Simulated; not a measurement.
# Ho2S4Na2Sr4N2Br2, r2SCAN: a self-consistent calculation at fixed positions

Program: an electronic-structure code (development build), plane waves with its own PAW datasets. The cell is a stack of two films. It was generated, and needn't be a real material.

## Input

Lengths are in Å, energies in eV and positions fractional. Keys for the starting density, mixing and convergence are left out.

```yaml
crystal:
  lattice:
    - [3.907314, -0.039139, 0.004237]
    - [1.987552, -3.465176, 0.026962]
    - [0.030855, -0.208913, 29.03544]
  atoms:
    - { symbol: Ho, position: [0.444704, 0.024551, 0.146862] }
    - { symbol: Ho, position: [0.094693, 0.675869, 0.37818] }
    - { symbol: S, position: [0.808212, 0.327482, 0.097261] }
    - { symbol: S, position: [0.450487, 0.019441, 0.326133] }
    - { symbol: S, position: [0.128349, 0.67723, 0.198729] }
    - { symbol: S, position: [0.770764, 0.368839, 0.429501] }
    - { symbol: Na, position: [0.098926, 0.687984, 0.032715] }
    - { symbol: Na, position: [0.766319, 0.33622, 0.264904] }
    - { symbol: Sr, position: [0.983505, 0.303205, 0.689756] }
    - { symbol: Sr, position: [0.666369, 0.941445, 0.941451] }
    - { symbol: Sr, position: [0.632411, 0.992976, 0.599297] }
    - { symbol: Sr, position: [0.29609, 0.624305, 0.852959] }
    - { symbol: "N", position: [0.273834, 0.658158, 0.646065] }
    - { symbol: "N", position: [0.936829, 0.328846, 0.89557] }
    - { symbol: Br, position: [0.984737, 0.301057, 0.516673] }
    - { symbol: Br, position: [0.621264, 0.943709, 0.770575] }
kpoints:
  mp_grid: { grid: [5, 5, 1], shift: [0.0, 0.0, 0.5] }
magnetization:
  spin_polarized: false
scf:
  occupations: { method: fermi_dirac }
  lower_state_search: standard
hamiltonian:
  pseudopotentials: { kind: paw }
  xc: r2scan
total_charge: -1
basis:
  ecutwfc: 500
```

## Result

- Free energy: -49847.9802 eV per cell, -3115.4988 eV per atom (its zero depends on the PAW datasets)
- Energy extrapolated to zero smearing: -49847.6052 eV per cell
- Valence electrons: 149
- k-points at the start of the run: 13
- Spin: not polarised

Electrons near each atom are the smooth valence density's integral over a sphere (radii in Å: Ho 1.40, S 1.32, Na 1.40, Sr 1.40, N 1.02, Br 1.40). The spheres may overlap, only waves up to 11 Å⁻¹ are summed, and the values aren't ionic charges.

| Atom | Electrons |
|---|---|
| Ho 1 | 18.96 |
| Ho 2 | 18.92 |
| S 3 | 5.48 |
| S 4 | 5.45 |
| S 5 | 5.44 |
| S 6 | 5.35 |
| Na 7 | 8.30 |
| Na 8 | 8.26 |
| Sr 9 | 8.15 |
| Sr 10 | 8.14 |
| Sr 11 | 8.10 |
| Sr 12 | 8.16 |
| N 13 | 4.73 |
| N 14 | 4.74 |
| Br 15 | 6.10 |
| Br 16 | 6.18 |

Long-wave Fourier components of the smooth valence density, as its integral over the cell times exp(-iG·r), in electrons:

| h k l | d, Å | Re | Im |
|---|---|---|---|
| 0 0 1 | 29.033 | 2.50 | -17.8 |
| 0 0 2 | 14.517 | -6.97 | -0.56 |
| 0 0 3 | 9.678 | 2.79 | -7.01 |
| 0 0 4 | 7.258 | -37.5 | 11.0 |
| 0 0 5 | 5.807 | 4.22 | 14.2 |
| 0 0 6 | 4.839 | 5.05 | -7.34 |
| 0 0 7 | 4.148 | 4.26 | 6.38 |
| 0 0 8 | 3.629 | 19.8 | -23.0 |
| 0 1 0 | 3.445 | 2.64 | 7.11 |
| 1 1 0 | 3.428 | -8.46 | 11.9 |
| 0 1 1 | 3.427 | 11.8 | -0.70 |
| 0 1 -1 | 3.415 | 8.10 | 3.31 |
| 1 1 1 | 3.408 | -2.48 | 1.40 |
| 1 1 -1 | 3.401 | -11.2 | -2.94 |

This state isn't known to be the ground state.
